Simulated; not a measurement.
# Ir3Ho, r2SCAN: a self-consistent calculation at fixed positions

Program: an electronic-structure code (development build), plane waves with its own PAW datasets. The cell is a known structure type with other elements put in, then strained and with its atoms displaced. It was generated, and needn't be a real material.

## Input

Lengths are in Å, energies in eV and positions fractional. Keys for the starting density, mixing and convergence are left out.

```yaml
crystal:
  lattice:
    - [4.120472, -0.043644, -0.006183]
    - [-0.043644, 4.075154, 0.007909]
    - [-0.006183, 0.007909, 4.078963]
  atoms:
    - { symbol: Ir, position: [0.006054, 0.50251, 0.471893], spin: 1.0 }
    - { symbol: Ir, position: [0.503137, 0.995083, 0.446965], spin: 1.0 }
    - { symbol: Ir, position: [0.462511, 0.520239, 0.953707], spin: 1.0 }
    - { symbol: Ho, position: [0.010155, 0.991272, 0.006961], spin: 4.0 }
kpoints:
  mp_grid: { grid: [5, 5, 5], shift: [0.5, 0.5, 0.0] }
magnetization:
  spin_polarized: true
scf:
  occupations: { method: fermi_dirac }
hamiltonian:
  pseudopotentials: { kind: paw }
  xc: r2scan
basis:
  ecutwfc: 500
```

## Result

- Free energy: -47179.5437 eV per cell, -11794.8859 eV per atom (its zero depends on the PAW datasets)
- Energy extrapolated to zero smearing: -47179.4865 eV per cell
- Valence electrons: 72
- k-points at the start of the run: 63
- Spin: collinear
- Total spin moment of the cell: about 4.0 μB

Electrons near each atom are the smooth valence density's integral over a sphere (radii in Å: Ir 1.40, Ho 1.40). The spheres may overlap, only waves up to 11 Å⁻¹ are summed, and the values aren't ionic charges. The spin moments are the program's own, from other spheres that don't overlap.

| Atom | Electrons | Spin moment, μB |
|---|---|---|
| Ir 1 | 15.97 | 0.00 |
| Ir 2 | 15.98 | 0.00 |
| Ir 3 | 15.98 | -0.01 |
| Ho 4 | 19.19 | 3.96 |

Long-wave Fourier components of the smooth valence density, as its integral over the cell times exp(-iG·r), in electrons:

| h k l | d, Å | Re | Im |
|---|---|---|---|
| 1 0 0 | 4.120 | 3.81 | -4.24 |
| 0 0 1 | 4.079 | 3.85 | -3.46 |
| 0 1 0 | 4.074 | 3.58 | 3.08 |
| 1 -1 0 | 2.928 | 2.76 | 2.60 |
| 1 0 -1 | 2.903 | 3.12 | -1.02 |
| 1 0 1 | 2.894 | 4.34 | -4.63 |
| 0 1 1 | 2.888 | 4.12 | -3.32 |
| 0 1 -1 | 2.877 | 4.51 | 6.22 |
| 1 1 0 | 2.867 | 3.44 | 1.32 |
| 1 -1 -1 | 2.384 | 33.0 | -4.61 |
| 1 -1 1 | 2.373 | 31.5 | 6.03 |
| 1 1 1 | 2.346 | 32.0 | 5.70 |
| 1 1 -1 | 2.345 | 32.3 | -4.98 |
| 2 0 0 | 2.060 | 26.8 | 0.79 |

This state isn't known to be the ground state. An open f shell has many self-consistent states, and a run often ends in a higher one.
